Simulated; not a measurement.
# H4S4Li4, LDA: a self-consistent calculation at fixed positions

Program: an electronic-structure code (development build), plane waves with its own PAW datasets. The cell is a slab in vacuum. It was generated, and needn't be a real material.

## Input

Lengths are in Å, energies in eV and positions fractional. Keys for the starting density, mixing and convergence are left out.

```yaml
crystal:
  lattice:
    - [8.001223, 0.0, 0.0]
    - [-0.047119, 6.280034, 0.0]
    - [0.0, 0.0, 16.5282462]
  atoms:
    - { symbol: H, position: [0.452925, 0.987502, 0.44623532] }
    - { symbol: H, position: [0.927604, 0.977698, 0.44977409] }
    - { symbol: H, position: [0.996316, 0.504682, 0.47055387] }
    - { symbol: H, position: [0.500854, 0.489224, 0.42461348] }
    - { symbol: S, position: [0.002883, 0.490804, 0.55734607] }
    - { symbol: S, position: [0.501951, 0.500039, 0.57538652] }
    - { symbol: S, position: [0.269637, 0.989796, 0.45019391] }
    - { symbol: S, position: [0.778442, 0.00589, 0.45302975] }
    - { symbol: Li, position: [0.747425, 0.22198, 0.56479919] }
    - { symbol: Li, position: [0.237897, 0.732405, 0.57160085] }
    - { symbol: Li, position: [0.753322, 0.737513, 0.56901273] }
    - { symbol: Li, position: [0.260684, 0.24492, 0.5644614] }
kpoints:
  mp_grid: { grid: [3, 3, 1], shift: [0.5, 0.0, 0.0] }
magnetization:
  spin_polarized: false
scf:
  occupations: { method: fermi_dirac }
hamiltonian:
  pseudopotentials: { kind: paw }
  xc: lda
basis:
  ecutwfc: 420
```

## Result

- Free energy: -4349.4010 eV per cell, -362.4501 eV per atom (its zero depends on the PAW datasets)
- Energy extrapolated to zero smearing: -4349.3619 eV per cell
- Valence electrons: 40
- k-points at the start of the run: 5
- Spin: not polarised

Electrons near each atom are the smooth valence density's integral over a sphere (radii in Å: H 0.66, S 1.32, Li 1.40). The spheres may overlap, only waves up to 11 Å⁻¹ are summed, and the values aren't ionic charges.

| Atom | Electrons |
|---|---|
| H 1 | 0.63 |
| H 2 | 0.89 |
| H 3 | 0.64 |
| H 4 | 0.35 |
| S 5 | 5.40 |
| S 6 | 5.08 |
| S 7 | 5.27 |
| S 8 | 5.57 |
| Li 9 | 2.65 |
| Li 10 | 2.61 |
| Li 11 | 2.59 |
| Li 12 | 2.61 |

Long-wave Fourier components of the smooth valence density, as the integral over the cell of the density times exp(-iG·r), in electrons:

| h k l | d, Å | Re | Im |
|---|---|---|---|
| 0 0 1 | 16.528 | -36.3 | 4.46 |
| 0 0 2 | 8.264 | 26.4 | -7.40 |
| 1 0 0 | 8.001 | 0.22 | 0.10 |
| 1 0 1 | 7.202 | -0.59 | -0.54 |
| 1 0 -1 | 7.202 | -0.52 | 0.26 |
| 0 1 1 | 5.871 | -0.43 | -7.16 |
| 0 1 -1 | 5.871 | -0.49 | 7.26 |
| 1 0 2 | 5.748 | 1.39 | 0.71 |
| 1 0 -2 | 5.748 | 1.30 | -0.24 |
| 0 0 3 | 5.509 | -13.8 | 8.08 |
| 0 1 2 | 5.000 | 1.50 | 12.1 |
| 0 1 -2 | 5.000 | 1.69 | -12.4 |
| 1 -1 0 | 4.958 | -0.20 | 0.35 |
| 1 1 0 | 4.922 | 0.54 | 0.67 |

This state isn't known to be the ground state.
